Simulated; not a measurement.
# S4In2Zn, PBE: a self-consistent calculation at fixed positions

Program: an electronic-structure code (development build), plane waves with its own PAW datasets. The cell is a known structure type with other elements put in, at an estimated volume. It was generated, and needn't be a real material.

## Input

Lengths are in Å, energies in eV and positions fractional. Keys for the starting density, mixing and convergence are left out.

```yaml
crystal:
  lattice:
    - [0.0, 5.461861, 0.0]
    - [5.461861, 0.0, 0.0]
    - [2.730931, 2.730931, -5.460905]
  atoms:
    - { symbol: S, position: [0.35, 0.39, 0.74] }
    - { symbol: S, position: [0.61, 0.09, 0.26] }
    - { symbol: S, position: [0.91, 0.87, 0.74] }
    - { symbol: S, position: [0.13, 0.65, 0.26] }
    - { symbol: In, position: [0.75, 0.25, 0.5] }
    - { symbol: Zn, position: [0.0, 0.0, 0.0] }
    - { symbol: In, position: [0.5, 0.5, 0.0] }
kpoints:
  mp_grid: { grid: [4, 4, 4], shift: [0.0, 0.0, 0.0] }
magnetization:
  spin_polarized: false
scf:
  occupations: { method: methfessel_paxton, width: 0.0508 }
  lower_state_search: "off"
hamiltonian:
  pseudopotentials: { kind: paw }
  xc: pbe
basis:
  ecutwfc: 420
```

## Result

- Free energy: -18127.3240 eV per cell, -2589.6177 eV per atom (its zero depends on the PAW datasets)
- Energy extrapolated to zero smearing: -18127.3240 eV per cell
- Valence electrons: 62
- k-points at the start of the run: 14
- Spin: not polarised

Electrons near each atom are the smooth valence density's integral over a sphere (radii in Å: S 1.32, In 1.40, Zn 1.40). The spheres may overlap, only waves up to 11 Å⁻¹ are summed, and the values aren't ionic charges.

| Atom | Electrons |
|---|---|
| S 1 | 5.37 |
| S 2 | 5.37 |
| S 3 | 5.37 |
| S 4 | 5.37 |
| In 5 | 11.57 |
| Zn 6 | 11.49 |
| In 7 | 11.57 |

Long-wave Fourier components of the smooth valence density, as the integral over the cell of the density times exp(-iG·r), in electrons:

| h k l | d, Å | Re | Im |
|---|---|---|---|
| 0 0 1 | 5.461 | 9.29 | 0.00 |
| 0 1 0 | 4.885 | 0.81 | -8.48 |
| 0 1 1 | 4.885 | 0.81 | 8.48 |
| 1 0 0 | 4.885 | 0.81 | 8.48 |
| 1 0 1 | 4.885 | 0.81 | -8.48 |
| 1 1 1 | 3.862 | 9.15 | 0.00 |
| 1 -1 0 | 3.862 | 9.15 | 0.00 |
| 1 1 0 | 3.153 | 24.3 | 11.3 |
| 1 -1 -1 | 3.153 | 24.3 | -11.3 |
| 1 1 2 | 3.153 | 24.3 | -11.3 |
| 1 -1 1 | 3.153 | 24.3 | 11.3 |
| 0 1 2 | 3.029 | 0.38 | -8.30 |
| 0 1 -1 | 3.029 | 0.38 | 8.30 |
| 1 0 2 | 3.029 | 0.38 | 8.30 |

This state isn't known to be the ground state.
